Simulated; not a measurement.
# LiSnHGa, PBE0: a self-consistent calculation at fixed positions

Program: an electronic-structure code (development build), plane waves with its own PAW datasets. The cell is a known structure type with other elements put in, at an estimated volume. It was generated, and needn't be a real material.

## Input

Lengths are in Å, energies in eV and positions fractional. Keys for the starting density, mixing and convergence are left out.

```yaml
crystal:
  lattice:
    - [4.117307, 0.0, 0.0]
    - [-2.058654, 3.565697, 0.0]
    - [0.0, 0.0, 4.767843]
  atoms:
    - { symbol: Li, position: [0.0, 0.0, 0.0] }
    - { symbol: Sn, position: [0.3333, 0.6667, 0.4521] }
    - { symbol: H, position: [0.6667, 0.3333, 0.9366] }
    - { symbol: Ga, position: [0.6667, 0.3333, 0.6006] }
kpoints:
  mp_grid: { grid: [3, 3, 2], shift: [0, 0, 0] }
magnetization:
  spin_polarized: false
scf:
  occupations: { method: gaussian, width: 0.0819 }
hamiltonian:
  pseudopotentials: { kind: paw }
  xc: pbe0
basis:
  ecutwfc: 420
```

## Result

The hybrid ran on the mesh above. Its free energy and density were then corrected to a 5×5×4 mesh, by adding the change that a PBE run showed between the two meshes.

- Free energy: -10031.0643 eV per cell, -2507.7661 eV per atom (its zero depends on the PAW datasets)
- Valence electrons: 31
- k-points at the start of the run: 8
- Spin: not polarised

Electrons near each atom are the smooth valence density's integral over a sphere (radii in Å: Li 1.40, Sn 1.40, H 0.66, Ga 1.40). The spheres may overlap, only waves up to 11 Å⁻¹ are summed, and the values aren't ionic charges.

| Atom | Electrons |
|---|---|
| Li 1 | 2.40 |
| Sn 2 | 12.47 |
| H 3 | 0.65 |
| Ga 4 | 12.42 |

Long-wave Fourier components of the smooth valence density, as its integral over the cell times exp(-iG·r), in electrons:

| h k l | d, Å | Re | Im |
|---|---|---|---|
| 0 0 1 | 4.768 | -16.3 | 3.57 |
| 0 1 0 | 3.566 | -8.09 | -1.16 |
| 1 0 0 | 3.566 | -8.09 | 1.16 |
| 1 -1 0 | 3.566 | -8.10 | -1.15 |
| 0 1 1 | 2.856 | 15.5 | -2.37 |
| 0 1 -1 | 2.856 | 1.96 | 0.79 |
| 1 0 1 | 2.856 | 1.96 | -0.79 |
| 1 0 -1 | 2.856 | 15.5 | 2.37 |
| 1 -1 1 | 2.856 | 15.4 | -2.37 |
| 1 -1 -1 | 2.856 | 1.97 | 0.79 |
| 0 0 2 | 2.384 | 9.85 | -3.42 |
| 1 1 0 | 2.059 | 14.4 | 0.00 |
| 1 -2 0 | 2.059 | 14.4 | 0.00 |
| 2 -1 0 | 2.059 | 14.4 | 0.00 |

This state isn't known to be the ground state.
